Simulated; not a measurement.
# K2MnSe2O6, r2SCAN: a self-consistent calculation at fixed positions

Program: an electronic-structure code (development build), plane waves with its own PAW datasets. The cell is strained, with displaced atoms. It was generated, and needn't be a real material.

## Input

Lengths are in Å, energies in eV and positions fractional. Keys for the starting density, mixing and convergence are left out.

```yaml
crystal:
  lattice:
    - [2.797787, 4.956276, -0.029649]
    - [-2.840984, 4.981216, -0.163787]
    - [0.163046, -3.436257, 6.324965]
  atoms:
    - { symbol: K, position: [0.184898, 0.20034, 0.582814] }
    - { symbol: K, position: [0.803452, 0.811231, 0.416418] }
    - { symbol: Mn, position: [0.000662, 0.992376, 0.993551] }
    - { symbol: Se, position: [0.629365, 0.634015, 0.884938] }
    - { symbol: Se, position: [0.369138, 0.374899, 0.114436] }
    - { symbol: O, position: [0.754927, 0.271664, 0.775617] }
    - { symbol: O, position: [0.753565, 0.741829, 0.7688] }
    - { symbol: O, position: [0.276254, 0.746455, 0.778034] }
    - { symbol: O, position: [0.250695, 0.727588, 0.230516] }
    - { symbol: O, position: [0.729465, 0.254994, 0.233007] }
    - { symbol: O, position: [0.254055, 0.251686, 0.222517] }
kpoints:
  mp_grid: { grid: [4, 4, 3], shift: [0.0, 0.5, 0.0] }
magnetization:
  spin_polarized: false
scf:
  occupations: { method: gaussian, width: 0.1143 }
  lower_state_search: "off"
hamiltonian:
  pseudopotentials: { kind: paw }
  xc: r2scan
basis:
  ecutwfc: 500
```

## Result

- Free energy: -21353.9108 eV per cell, -1941.2646 eV per atom (its zero depends on the PAW datasets)
- Energy extrapolated to zero smearing: -21353.8700 eV per cell
- Valence electrons: 101
- k-points at the start of the run: 24
- Spin: not polarised

Electrons near each atom are the smooth valence density's integral over a sphere (radii in Å: K 1.40, Mn 1.40, Se 1.40, O 0.95). The spheres may overlap, only waves up to 11 Å⁻¹ are summed, and the values aren't ionic charges.

| Atom | Electrons |
|---|---|
| K 1 | 7.83 |
| K 2 | 7.83 |
| Mn 3 | 14.06 |
| Se 4 | 16.72 |
| Se 5 | 16.77 |
| O 6 | 5.75 |
| O 7 | 5.73 |
| O 8 | 5.76 |
| O 9 | 5.79 |
| O 10 | 5.71 |
| O 11 | 5.74 |

Long-wave Fourier components of the smooth valence density, as its integral over the cell times exp(-iG·r), in electrons:

| h k l | d, Å | Re | Im |
|---|---|---|---|
| 0 0 1 | 6.252 | 26.5 | 0.49 |
| 1 1 -1 | 4.847 | -3.34 | 0.57 |
| 1 0 0 | 4.753 | -1.87 | 0.10 |
| 0 1 0 | 4.686 | -2.89 | 0.89 |
| 0 1 -1 | 4.466 | 11.6 | 0.53 |
| 1 1 0 | 4.319 | 11.2 | 0.22 |
| 1 0 -1 | 4.294 | 11.5 | -1.59 |
| 1 1 -2 | 3.477 | -19.5 | -1.03 |
| 1 0 1 | 3.420 | -19.7 | 0.15 |
| 0 1 1 | 3.295 | -19.1 | 1.24 |
| 0 0 2 | 3.126 | -7.65 | 1.37 |
| 0 1 -2 | 3.073 | 38.3 | -1.14 |
| 1 0 -2 | 2.944 | 36.7 | -0.76 |
| 1 1 1 | 2.939 | 36.3 | 0.39 |

This state isn't known to be the ground state.
